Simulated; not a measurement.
# Ag2Cd4Ce2, r2SCAN: a self-consistent calculation at fixed positions

Program: an electronic-structure code (development build), plane waves with its own PAW datasets. The cell is strained, with displaced atoms. It was generated, and needn't be a real material.

## Input

Lengths are in Å, energies in eV and positions fractional. Keys for the starting density, mixing and convergence are left out.

```yaml
crystal:
  lattice:
    - [-6.69922, 3.582964, 3.335677]
    - [3.258089, -0.052328, 3.204963]
    - [3.205566, 3.294681, 0.000194]
  atoms:
    - { symbol: Ag, position: [0.00369, 0.987438, 0.022079] }
    - { symbol: Ag, position: [0.497788, 0.479607, 0.494351] }
    - { symbol: Cd, position: [0.136314, 0.388271, 0.389446] }
    - { symbol: Cd, position: [0.626269, 0.886268, 0.846926] }
    - { symbol: Cd, position: [0.379244, 0.142203, 0.12081] }
    - { symbol: Cd, position: [0.875953, 0.627913, 0.60555] }
    - { symbol: Ce, position: [0.239536, 0.727761, 0.749406] }
    - { symbol: Ce, position: [0.757772, 0.245517, 0.276685] }
kpoints:
  mp_grid: { grid: [3, 5, 5], shift: [0.5, 0.5, 0.5] }
magnetization:
  spin_polarized: false
scf:
  occupations: { method: gaussian, width: 0.0298 }
  lower_state_search: standard
hamiltonian:
  pseudopotentials: { kind: paw }
  xc: r2scan
basis:
  ecutwfc: 500
```

## Result

- Free energy: -61457.3072 eV per cell, -7682.1634 eV per atom (its zero depends on the PAW datasets)
- Energy extrapolated to zero smearing: -61457.3051 eV per cell
- Valence electrons: 142
- k-points at the start of the run: 38
- Spin: not polarised

Electrons near each atom are the smooth valence density's integral over a sphere (radii in Å: Ag 1.40, Cd 1.40, Ce 1.40). The spheres may overlap, only waves up to 11 Å⁻¹ are summed, and the values aren't ionic charges.

| Atom | Electrons |
|---|---|
| Ag 1 | 18.33 |
| Ag 2 | 18.32 |
| Cd 3 | 19.21 |
| Cd 4 | 19.14 |
| Cd 5 | 19.13 |
| Cd 6 | 19.20 |
| Ce 7 | 9.66 |
| Ce 8 | 9.65 |

Long-wave Fourier components of the smooth valence density, as its integral over the cell times exp(-iG·r), in electrons:

| h k l | d, Å | Re | Im |
|---|---|---|---|
| 1 0 0 | 7.852 | 0.04 | -1.17 |
| 0 0 1 | 3.976 | -5.37 | -0.80 |
| 2 0 0 | 3.926 | 15.0 | -0.37 |
| 1 -1 -1 | 3.902 | 5.53 | 2.13 |
| 0 1 0 | 3.901 | -1.84 | -1.56 |
| 1 -1 0 | 3.823 | 16.6 | -2.17 |
| 1 0 -1 | 3.748 | 16.2 | 0.09 |
| 0 1 1 | 3.746 | 17.8 | 1.29 |
| 1 0 1 | 3.376 | -19.5 | -4.10 |
| 2 -1 -1 | 3.287 | -19.6 | 1.04 |
| 1 1 0 | 3.237 | -19.6 | 9.11 |
| 2 -1 0 | 3.107 | 0.02 | -1.87 |
| 1 1 1 | 3.025 | 3.32 | -4.87 |
| 2 0 -1 | 2.994 | -2.06 | 2.29 |

This state isn't known to be the ground state.
